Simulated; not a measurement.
# Pr3Al9, a composed functional: a self-consistent calculation at fixed positions

Program: an electronic-structure code (development build), plane waves with its own PAW datasets. The cell is a known structure type with other elements put in, then strained and with its atoms displaced. It was generated, and needn't be a real material.

## Input

Lengths are in Å, energies in eV and positions fractional. Keys for the starting density, mixing and convergence are left out.

```yaml
crystal:
  lattice:
    - [6.354286, 0.150918, 0.07973]
    - [-3.046444, 5.41606, -0.098773]
    - [0.003823, -3.738607, 6.974509]
  atoms:
    - { symbol: Pr, position: [0.991183, 0.949608, 0.005571] }
    - { symbol: Al, position: [0.527727, 0.012402, 0.021063] }
    - { symbol: Al, position: [0.026251, 0.504912, 0.02783] }
    - { symbol: Al, position: [0.507297, 0.503296, 0.016446] }
    - { symbol: Pr, position: [0.179813, 0.433483, 0.6572] }
    - { symbol: Pr, position: [0.740992, 0.542238, 0.351483] }
    - { symbol: Al, position: [0.345099, 0.649461, 0.347326] }
    - { symbol: Al, position: [0.750314, 0.044627, 0.350414] }
    - { symbol: Al, position: [0.327272, 0.076989, 0.336638] }
    - { symbol: Al, position: [0.255392, 0.920438, 0.629707] }
    - { symbol: Al, position: [0.726699, 0.44546, 0.661371] }
    - { symbol: Al, position: [0.70857, 0.958538, 0.703279] }
kpoints:
  mp_grid: { grid: [4, 4, 3], shift: [0.0, 0.0, 0.0] }
magnetization:
  spin_polarized: false
scf:
  occupations: { method: cold, width: 0.1654 }
  lower_state_search: "off"
hamiltonian:
  pseudopotentials: { kind: paw }
  xc:
    exchange: { pbe: { weight: 1.0, kappa: 1.002, mu: 0.1667 } }
    correlation: pbe
basis:
  ecutwfc: 420
```

## Result

- Free energy: -25414.2954 eV per cell, -2117.8580 eV per atom (its zero depends on the PAW datasets)
- Energy extrapolated to zero smearing: -25414.2415 eV per cell
- Valence electrons: 66
- k-points at the start of the run: 26
- Spin: not polarised

Electrons near each atom are the smooth valence density's integral over a sphere (radii in Å: Pr 1.40, Al 1.40). The spheres may overlap, only waves up to 11 Å⁻¹ are summed, and the values aren't ionic charges.

| Atom | Electrons |
|---|---|
| Pr 1 | 10.55 |
| Al 2 | 2.09 |
| Al 3 | 2.03 |
| Al 4 | 2.00 |
| Pr 5 | 10.55 |
| Pr 6 | 10.68 |
| Al 7 | 2.27 |
| Al 8 | 2.22 |
| Al 9 | 2.20 |
| Al 10 | 2.10 |
| Al 11 | 2.17 |
| Al 12 | 2.06 |

Long-wave Fourier components of the smooth valence density, as its integral over the cell times exp(-iG·r), in electrons:

| h k l | d, Å | Re | Im |
|---|---|---|---|
| 0 0 1 | 6.932 | -2.12 | -0.90 |
| 1 0 0 | 5.434 | 8.82 | 2.07 |
| 0 1 -1 | 5.335 | 11.0 | 3.60 |
| 1 -1 0 | 5.170 | 7.89 | -1.53 |
| 1 0 -1 | 4.915 | -4.71 | -4.25 |
| 1 -1 1 | 4.848 | -5.75 | -4.12 |
| 0 1 0 | 4.807 | -6.64 | 2.26 |
| 1 0 1 | 3.836 | 15.6 | 3.47 |
| 0 1 -2 | 3.817 | 14.1 | 3.03 |
| 1 -1 -1 | 3.679 | 15.9 | 0.71 |
| 0 0 2 | 3.466 | 2.49 | -0.57 |
| 1 -1 2 | 3.346 | 15.2 | -0.62 |
| 1 0 -2 | 3.323 | 15.7 | 3.92 |
| 0 1 1 | 3.279 | 14.5 | 1.91 |

This state isn't known to be the ground state.
